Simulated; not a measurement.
# PbCsBr3Na2N4P2, a composed functional: a self-consistent calculation at fixed positions

Program: an electronic-structure code (development build), plane waves with its own PAW datasets. The cell is a stack of two films. It was generated, and needn't be a real material.

## Input

Lengths are in Å, energies in eV and positions fractional. Keys for the starting density, mixing and convergence are left out.

```yaml
crystal:
  lattice:
    - [5.323125, 0.054167, 0.126748]
    - [-0.073993, -5.402884, 0.043678]
    - [0.249523, -0.086918, 10.462405]
  atoms:
    - { symbol: Pb, position: [0.634511, 0.316457, 0.466828] }
    - { symbol: Cs, position: [0.137895, 0.816178, 0.155672] }
    - { symbol: Br, position: [0.146225, 0.326969, 0.456326] }
    - { symbol: Br, position: [0.676546, 0.305949, 0.147742] }
    - { symbol: Br, position: [0.633139, 0.813719, 0.457382] }
    - { symbol: Na, position: [0.903248, 0.618901, 0.769238] }
    - { symbol: Na, position: [0.913338, 0.125898, 0.923046] }
    - { symbol: "N", position: [0.443875, 0.320648, 0.883495] }
    - { symbol: "N", position: [0.478923, 0.829327, 0.807961] }
    - { symbol: "N", position: [0.586177, 0.188698, 0.662871] }
    - { symbol: "N", position: [0.094469, 0.196856, 0.737385] }
    - { symbol: P, position: [0.384441, 0.1644, 0.773708] }
    - { symbol: P, position: [0.396801, 0.651863, 0.928381] }
kpoints:
  mp_grid: { grid: [4, 4, 2], shift: [0.5, 0.0, 0.0] }
magnetization:
  spin_polarized: false
scf:
  occupations: { method: fermi_dirac, width: 0.052 }
  lower_state_search: "off"
hamiltonian:
  pseudopotentials: { kind: paw }
  xc: { exchange: { rpbe: 0.52, b88: 0.48 }, correlation: lyp }
basis:
  ecutwfc: 420
```

## Result

- Free energy: -32020.0347 eV per cell, -2463.0796 eV per atom (its zero depends on the PAW datasets)
- Energy extrapolated to zero smearing: -32020.0013 eV per cell
- Valence electrons: 92
- k-points at the start of the run: 16
- Spin: not polarised

Electrons near each atom are the smooth valence density's integral over a sphere (radii in Å: Pb 1.40, Cs 1.40, Br 1.40, Na 1.40, N 1.02, P 1.39). The spheres may overlap, only waves up to 11 Å⁻¹ are summed, and the values aren't ionic charges.

| Atom | Electrons |
|---|---|
| Pb 1 | 12.12 |
| Cs 2 | 6.72 |
| Br 3 | 6.18 |
| Br 4 | 6.09 |
| Br 5 | 6.14 |
| Na 6 | 8.18 |
| Na 7 | 8.40 |
| N 8 | 5.25 |
| N 9 | 5.00 |
| N 10 | 5.07 |
| N 11 | 4.88 |
| P 12 | 8.07 |
| P 13 | 5.43 |

Long-wave Fourier components of the smooth valence density, as its integral over the cell times exp(-iG·r), in electrons:

| h k l | d, Å | Re | Im |
|---|---|---|---|
| 0 0 1 | 10.452 | -1.23 | 17.8 |
| 0 1 0 | 5.401 | -1.36 | -18.6 |
| 1 0 0 | 5.317 | -7.15 | 9.97 |
| 0 0 2 | 5.226 | 1.52 | 13.8 |
| 1 0 1 | 4.834 | 9.08 | -7.72 |
| 0 1 1 | 4.832 | 9.90 | 9.61 |
| 0 1 -1 | 4.765 | 1.54 | 5.79 |
| 1 0 -1 | 4.650 | 8.13 | -7.16 |
| 1 -1 0 | 3.836 | -4.09 | -7.14 |
| 1 0 2 | 3.820 | -8.65 | 3.49 |
| 0 1 2 | 3.789 | 1.26 | -11.5 |
| 1 1 0 | 3.744 | 7.63 | 1.92 |
| 0 1 -2 | 3.724 | -4.30 | -7.82 |
| 1 0 -2 | 3.641 | -5.88 | 8.66 |

This state isn't known to be the ground state.
